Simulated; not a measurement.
# FeF6Rb2K, a composed functional: a self-consistent calculation at fixed positions

Program: an electronic-structure code (development build), plane waves with its own PAW datasets. The cell is strained, with displaced atoms. It was generated, and needn't be a real material.

## Input

Lengths are in Å, energies in eV and positions fractional. Keys for the starting density, mixing and convergence are left out.

```yaml
crystal:
  lattice:
    - [-0.053595, 4.506881, 4.504826]
    - [4.465416, -0.020143, 4.471374]
    - [4.37787, 4.385884, 0.067403]
  atoms:
    - { symbol: Fe, position: [0.004504, 0.021466, 0.005715] }
    - { symbol: F, position: [0.796845, 0.197619, 0.210222] }
    - { symbol: F, position: [0.225404, 0.780031, 0.20202] }
    - { symbol: F, position: [0.203387, 0.815374, 0.764667] }
    - { symbol: F, position: [0.775475, 0.218261, 0.790235] }
    - { symbol: F, position: [0.241842, 0.220921, 0.754088] }
    - { symbol: F, position: [0.788152, 0.799185, 0.216924] }
    - { symbol: Rb, position: [0.224466, 0.307274, 0.23692] }
    - { symbol: Rb, position: [0.747035, 0.754693, 0.749598] }
    - { symbol: K, position: [0.488069, 0.494944, 0.512263] }
kpoints:
  mp_grid: { grid: [4, 4, 4], shift: [0.0, 0.0, 0.5] }
magnetization:
  spin_polarized: false
scf:
  occupations: { method: fermi_dirac }
  lower_state_search: "off"
hamiltonian:
  pseudopotentials: { kind: paw }
  xc: { exchange: r2scan, correlation: pbe }
basis:
  ecutwfc: 500
```

## Result

- Free energy: -17451.0139 eV per cell, -1745.1014 eV per atom (its zero depends on the PAW datasets)
- Energy extrapolated to zero smearing: -17450.8876 eV per cell
- Valence electrons: 85
- k-points at the start of the run: 32
- Spin: not polarised

Electrons near each atom are the smooth valence density's integral over a sphere (radii in Å: Fe 1.40, F 0.96, Rb 1.40, K 1.40). The spheres may overlap, only waves up to 11 Å⁻¹ are summed, and the values aren't ionic charges.

| Atom | Electrons |
|---|---|
| Fe 1 | 16.76 |
| F 2 | 6.82 |
| F 3 | 6.76 |
| F 4 | 6.73 |
| F 5 | 6.73 |
| F 6 | 6.75 |
| F 7 | 6.73 |
| Rb 8 | 7.46 |
| Rb 9 | 7.45 |
| K 10 | 7.92 |

Long-wave Fourier components of the smooth valence density, as its integral over the cell times exp(-iG·r), in electrons:

| h k l | d, Å | Re | Im |
|---|---|---|---|
| 1 0 0 | 5.221 | 15.4 | -1.06 |
| 0 1 0 | 5.170 | 15.0 | -1.97 |
| 1 1 1 | 5.138 | 17.1 | -2.86 |
| 0 0 1 | 5.036 | 14.5 | 0.56 |
| 1 0 1 | 4.454 | 21.7 | -1.73 |
| 1 1 0 | 4.453 | 21.5 | 1.19 |
| 0 1 1 | 4.447 | 22.3 | -0.38 |
| 1 -1 0 | 3.198 | 16.9 | 3.28 |
| 2 1 1 | 3.186 | 16.1 | 0.03 |
| 1 2 1 | 3.160 | 16.8 | -3.97 |
| 1 0 -1 | 3.134 | 15.8 | 3.82 |
| 0 1 -1 | 3.114 | 15.3 | -2.08 |
| 1 1 2 | 3.098 | 16.1 | -4.50 |
| 2 0 1 | 2.724 | 4.82 | -1.60 |

This state isn't known to be the ground state.
